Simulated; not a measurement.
# H4O4Pb4Br4, r2SCAN: a self-consistent calculation at fixed positions

Program: an electronic-structure code (development build), plane waves with its own PAW datasets. The cell matches entry 1521754 of the Crystallography Open Database, at 0.991 times its volume per atom.

## Input

Lengths are in Å, energies in eV and positions fractional. Keys for the starting density, mixing and convergence are left out.

```yaml
crystal:
  lattice:
    - [7.367243, 0.0, 0.0]
    - [0.0, 4.075136, 0.0]
    - [0.0, 0.0, 9.989366]
  atoms:
    - { symbol: H, position: [0.2985, 0.25, 0.3863] }
    - { symbol: H, position: [0.2015, 0.75, 0.8863] }
    - { symbol: H, position: [0.7985, 0.25, 0.1137] }
    - { symbol: H, position: [0.7015, 0.75, 0.6137] }
    - { symbol: O, position: [0.379, 0.25, 0.4617] }
    - { symbol: O, position: [0.121, 0.75, 0.9617] }
    - { symbol: O, position: [0.879, 0.25, 0.0383] }
    - { symbol: O, position: [0.621, 0.75, 0.5383] }
    - { symbol: Pb, position: [0.1941, 0.25, 0.0832] }
    - { symbol: Pb, position: [0.3059, 0.75, 0.5832] }
    - { symbol: Pb, position: [0.6941, 0.25, 0.4168] }
    - { symbol: Pb, position: [0.8059, 0.75, 0.9168] }
    - { symbol: Br, position: [0.0536, 0.75, 0.32] }
    - { symbol: Br, position: [0.4464, 0.25, 0.82] }
    - { symbol: Br, position: [0.5536, 0.75, 0.18] }
    - { symbol: Br, position: [0.9464, 0.25, 0.68] }
kpoints:
  mp_grid: { grid: [3, 5, 2], shift: [0.5, 0.5, 0.5] }
magnetization:
  spin_polarized: false
scf:
  occupations: { method: fermi_dirac }
  lower_state_search: "off"
hamiltonian:
  pseudopotentials: { kind: paw }
  xc: r2scan
basis:
  ecutwfc: 500
```

## Result

- Free energy: -61201.3806 eV per cell, -3825.0863 eV per atom (its zero depends on the PAW datasets)
- Energy extrapolated to zero smearing: -61201.3806 eV per cell
- Valence electrons: 112
- k-points at the start of the run: 6
- Spin: not polarised

Electrons near each atom are the smooth valence density's integral over a sphere (radii in Å: H 0.66, O 0.95, Pb 1.40, Br 1.40). The spheres may overlap, only waves up to 11 Å⁻¹ are summed, and the values aren't ionic charges.

| Atom | Electrons |
|---|---|
| H 1 | 1.08 |
| H 2 | 1.08 |
| H 3 | 1.08 |
| H 4 | 1.08 |
| O 5 | 5.87 |
| O 6 | 5.87 |
| O 7 | 5.87 |
| O 8 | 5.87 |
| Pb 9 | 11.81 |
| Pb 10 | 11.81 |
| Pb 11 | 11.81 |
| Pb 12 | 11.81 |
| Br 13 | 6.09 |
| Br 14 | 6.09 |
| Br 15 | 6.09 |
| Br 16 | 6.09 |

Long-wave Fourier components of the smooth valence density, as its integral over the cell times exp(-iG·r), in electrons:

| h k l | d, Å | Re | Im |
|---|---|---|---|
| 1 0 1 | 5.929 | 21.1 | 0.00 |
| 1 0 -1 | 5.929 | 21.1 | 0.00 |
| 0 0 2 | 4.995 | 28.0 | 0.00 |
| 1 0 2 | 4.134 | -17.7 | 0.00 |
| 1 0 -2 | 4.134 | 17.7 | 0.00 |
| 0 1 1 | 3.773 | -9.81 | 0.00 |
| 0 1 -1 | 3.773 | 9.81 | 0.00 |
| 2 0 0 | 3.684 | -15.9 | 0.00 |
| 2 0 1 | 3.456 | -13.5 | 0.00 |
| 2 0 -1 | 3.456 | 13.5 | 0.00 |
| 1 1 1 | 3.358 | -14.3 | 0.00 |
| 1 1 -1 | 3.358 | -14.3 | 0.00 |
| 1 -1 1 | 3.358 | 14.3 | 0.00 |
| 1 -1 -1 | 3.358 | 14.3 | 0.00 |

This state isn't known to be the ground state.
